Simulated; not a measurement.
# Ir5Y, r2SCAN: a self-consistent calculation at fixed positions

Program: an electronic-structure code (development build), plane waves with its own PAW datasets. The cell is a known structure type with other elements put in, then strained and with its atoms displaced. It was generated, and needn't be a real material.

## Input

Lengths are in Å, energies in eV and positions fractional. Keys for the starting density, mixing and convergence are left out.

```yaml
crystal:
  lattice:
    - [5.154054, -0.080141, 0.149718]
    - [-2.646431, 4.514915, -0.081648]
    - [0.122677, -0.006423, 4.108713]
  atoms:
    - { symbol: Ir, position: [0.339215, 0.669624, 0.036095] }
    - { symbol: Ir, position: [0.67904, 0.334231, 0.010157] }
    - { symbol: "Y", position: [0.016496, 0.016308, 0.991792] }
    - { symbol: Ir, position: [0.514922, 0.99497, 0.49507] }
    - { symbol: Ir, position: [0.499827, 0.479357, 0.520927] }
    - { symbol: Ir, position: [0.025427, 0.526306, 0.504403] }
kpoints:
  mp_grid: { grid: [4, 4, 5], shift: [0.5, 0.5, 0.0] }
magnetization:
  spin_polarized: false
scf:
  occupations: { method: fermi_dirac }
  lower_state_search: "off"
hamiltonian:
  pseudopotentials: { kind: paw }
  xc: r2scan
basis:
  ecutwfc: 500
```

## Result

- Free energy: -63603.7950 eV per cell, -10600.6325 eV per atom (its zero depends on the PAW datasets)
- Energy extrapolated to zero smearing: -63603.7051 eV per cell
- Valence electrons: 96
- k-points at the start of the run: 40
- Spin: not polarised

Electrons near each atom are the smooth valence density's integral over a sphere (radii in Å: Ir 1.40, Y 1.40). The spheres may overlap, only waves up to 11 Å⁻¹ are summed, and the values aren't ionic charges.

| Atom | Electrons |
|---|---|
| Ir 1 | 16.64 |
| Ir 2 | 16.51 |
| Y 3 | 8.93 |
| Ir 4 | 16.60 |
| Ir 5 | 16.49 |
| Ir 6 | 16.68 |

Long-wave Fourier components of the smooth valence density, as its integral over the cell times exp(-iG·r), in electrons:

| h k l | d, Å | Re | Im |
|---|---|---|---|
| 1 -1 0 | 4.521 | -19.5 | 0.51 |
| 0 1 0 | 4.473 | -18.5 | 0.24 |
| 1 0 0 | 4.402 | -18.4 | -0.92 |
| 0 0 1 | 4.103 | -5.67 | -1.66 |
| 1 -1 1 | 3.121 | 6.91 | 3.53 |
| 1 0 1 | 3.078 | 4.59 | 1.96 |
| 0 1 -1 | 3.026 | 3.55 | -1.15 |
| 0 1 1 | 3.021 | 6.74 | -1.51 |
| 1 -1 -1 | 2.962 | 3.20 | -2.70 |
| 1 0 -1 | 2.930 | 6.69 | -0.14 |
| 1 -2 0 | 2.615 | 13.0 | 4.90 |
| 2 -1 0 | 2.573 | 12.3 | -1.55 |
| 1 1 0 | 2.546 | 12.5 | 2.26 |
| 2 -2 0 | 2.261 | 17.6 | -2.91 |

This state isn't known to be the ground state.
